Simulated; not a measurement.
# AgTb, a composed functional: a self-consistent calculation at fixed positions

Program: an electronic-structure code (development build), plane waves with its own PAW datasets. The cell matches entry 1509552 of the Crystallography Open Database, at 0.976 times its volume per atom.

## Input

Lengths are in Å, energies in eV and positions fractional. Keys for the starting density, mixing and convergence are left out.

```yaml
crystal:
  lattice:
    - [3.59572911, 0.0, 0.0]
    - [0.0, 3.59572911, 0.0]
    - [0.0, 0.0, 3.59572911]
  atoms:
    - { symbol: Ag, position: [0.0, 0.0, 0.0] }
    - { symbol: Tb, position: [0.5, 0.5, 0.5] }
kpoints:
  mp_grid: { grid: [5, 5, 5], shift: [0.0, 0.0, 0.0] }
magnetization:
  spin_polarized: false
scf:
  occupations: { method: fermi_dirac }
  lower_state_search: "off"
hamiltonian:
  pseudopotentials: { kind: paw }
  xc: { exchange: pbe, correlation: pbe }
basis:
  ecutwfc: 420
```

## Result

- Free energy: -17529.9269 eV per cell, -8764.9635 eV per atom (its zero depends on the PAW datasets)
- Energy extrapolated to zero smearing: -17529.5088 eV per cell
- Valence electrons: 38
- k-points at the start of the run: 10
- Spin: not polarised

Electrons near each atom are the smooth valence density's integral over a sphere (radii in Å: Ag 1.40, Tb 1.40). The spheres may overlap, only waves up to 11 Å⁻¹ are summed, and the values aren't ionic charges.

| Atom | Electrons |
|---|---|
| Ag 1 | 18.16 |
| Tb 2 | 16.88 |

Long-wave Fourier components of the smooth valence density, as its integral over the cell times exp(-iG·r), in electrons:

| h k l | d, Å | Re | Im |
|---|---|---|---|
| 0 0 1 | 3.596 | 1.03 | 0.00 |
| 0 1 0 | 3.596 | 1.03 | 0.00 |
| 1 0 0 | 3.596 | 1.03 | 0.00 |
| 0 1 1 | 2.543 | 21.1 | 0.00 |
| 0 1 -1 | 2.543 | 21.1 | 0.00 |
| 1 0 1 | 2.543 | 21.1 | 0.00 |
| 1 0 -1 | 2.543 | 21.1 | 0.00 |
| 1 1 0 | 2.543 | 21.1 | 0.00 |
| 1 -1 0 | 2.543 | 21.1 | 0.00 |
| 1 1 1 | 2.076 | 0.48 | 0.00 |
| 1 1 -1 | 2.076 | 0.48 | 0.00 |
| 1 -1 1 | 2.076 | 0.48 | 0.00 |
| 1 -1 -1 | 2.076 | 0.48 | 0.00 |
| 0 0 2 | 1.798 | 13.7 | 0.00 |

This state isn't known to be the ground state.
